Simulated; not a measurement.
# S, PBE: a self-consistent calculation at fixed positions

Program: an electronic-structure code (development build), plane waves with its own PAW datasets. The system is an isolated atom, molecule or cluster in a periodic box.

## Input

Lengths are in Å, energies in eV and positions fractional. Keys for the starting density, mixing and convergence are left out.

```yaml
crystal:
  lattice:
    - [5.766012, 0.0, 0.0]
    - [0.0, 7.664116, 0.0]
    - [0.0, 0.0, 6.283304]
  atoms:
    - { symbol: S, position: [0.631432, 0.944562, 0.61288] }
kpoints:
  mp_grid: { grid: [1, 1, 1], shift: [0.0, 0.0, 0.0] }
magnetization:
  spin_polarized: false
scf:
  occupations: { method: fermi_dirac }
  lower_state_search: "off"
hamiltonian:
  pseudopotentials: { kind: paw }
  xc: pbe
basis:
  ecutwfc: 420
```

## Result

- Free energy: -898.2819 eV per cell, -898.2819 eV per atom (its zero depends on the PAW datasets)
- Energy extrapolated to zero smearing: -898.0910 eV per cell
- Valence electrons: 6
- k-points at the start of the run: 1
- Spin: not polarised

Electrons near each atom are the smooth valence density's integral over a sphere (radii in Å: S 1.32). The spheres may overlap, only waves up to 11 Å⁻¹ are summed, and the values aren't ionic charges.

| Atom | Electrons |
|---|---|
| S 1 | 4.70 |

Long-wave Fourier components of the smooth valence density, as its integral over the cell times exp(-iG·r), in electrons:

| h k l | d, Å | Re | Im |
|---|---|---|---|
| 0 1 0 | 7.664 | 4.89 | 1.78 |
| 0 0 1 | 6.283 | -3.70 | 3.18 |
| 1 0 0 | 5.766 | -3.19 | 3.46 |
| 0 1 1 | 4.859 | -3.98 | 1.50 |
| 0 1 -1 | 4.859 | -2.09 | -3.70 |
| 1 1 0 | 4.608 | -3.64 | 1.89 |
| 1 -1 0 | 4.608 | -1.58 | 3.78 |
| 1 0 1 | 4.248 | 0.14 | -3.85 |
| 1 0 -1 | 4.248 | 3.82 | -0.45 |
| 0 2 0 | 3.832 | 2.65 | 2.21 |
| 1 1 1 | 3.716 | 1.26 | -3.12 |
| 1 1 -1 | 3.716 | 3.27 | 0.77 |
| 1 -1 1 | 3.716 | -1.03 | -3.20 |
| 1 -1 -1 | 3.716 | 3.01 | -1.51 |

This state isn't known to be the ground state.
